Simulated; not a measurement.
# RuTi, a composed functional: a self-consistent calculation at fixed positions

Program: an electronic-structure code (development build), plane waves with its own PAW datasets. The cell is a known structure type with other elements put in, at an estimated volume. It was generated, and needn't be a real material.

## Input

Lengths are in Å, energies in eV and positions fractional. Keys for the starting density, mixing and convergence are left out.

```yaml
crystal:
  lattice:
    - [3.162055, 0.0, 0.0]
    - [0.0, 3.162055, 0.0]
    - [0.0, 0.0, 3.162055]
  atoms:
    - { symbol: Ru, position: [0.0, 0.0, 0.0] }
    - { symbol: Ti, position: [0.5, 0.5, 0.5] }
kpoints:
  mp_grid: { grid: [4, 4, 4], shift: [0, 0, 0] }
magnetization:
  spin_polarized: false
scf:
  occupations: { method: gaussian, width: 0.0304 }
hamiltonian:
  pseudopotentials: { kind: paw }
  xc:
    exchange: pbe
    correlation: pbe
    exx: { coeff: 0.403, omega: 0.241 }
basis:
  ecutwfc: 420
```

## Result

The hybrid ran on the mesh above. Its free energy and density were then corrected to a 6×6×6 mesh, by adding the change that a PBE run showed between the two meshes.

- Free energy: -8382.1199 eV per cell, -4191.0600 eV per atom (its zero depends on the PAW datasets)
- Valence electrons: 28
- k-points at the start of the run: 10
- Spin: not polarised

Electrons near each atom are the smooth valence density's integral over a sphere (radii in Å: Ru 1.40, Ti 1.40). The spheres may overlap, only waves up to 11 Å⁻¹ are summed, and the values aren't ionic charges.

| Atom | Electrons |
|---|---|
| Ru 1 | 15.17 |
| Ti 2 | 10.81 |

Long-wave Fourier components of the smooth valence density, as its integral over the cell times exp(-iG·r), in electrons:

| h k l | d, Å | Re | Im |
|---|---|---|---|
| 0 0 1 | 3.162 | 2.67 | 0.00 |
| 0 1 0 | 3.162 | 2.67 | 0.00 |
| 1 0 0 | 3.162 | 2.67 | 0.00 |
| 0 1 1 | 2.236 | 12.1 | 0.00 |
| 0 1 -1 | 2.236 | 12.1 | 0.00 |
| 1 0 1 | 2.236 | 12.1 | 0.00 |
| 1 0 -1 | 2.236 | 12.1 | 0.00 |
| 1 1 0 | 2.236 | 12.1 | 0.00 |
| 1 -1 0 | 2.236 | 12.1 | 0.00 |
| 1 1 1 | 1.826 | 0.66 | 0.00 |
| 1 1 -1 | 1.826 | 0.66 | 0.00 |
| 1 -1 1 | 1.826 | 0.66 | 0.00 |
| 1 -1 -1 | 1.826 | 0.66 | 0.00 |
| 0 0 2 | 1.581 | 6.73 | 0.00 |

This state isn't known to be the ground state.
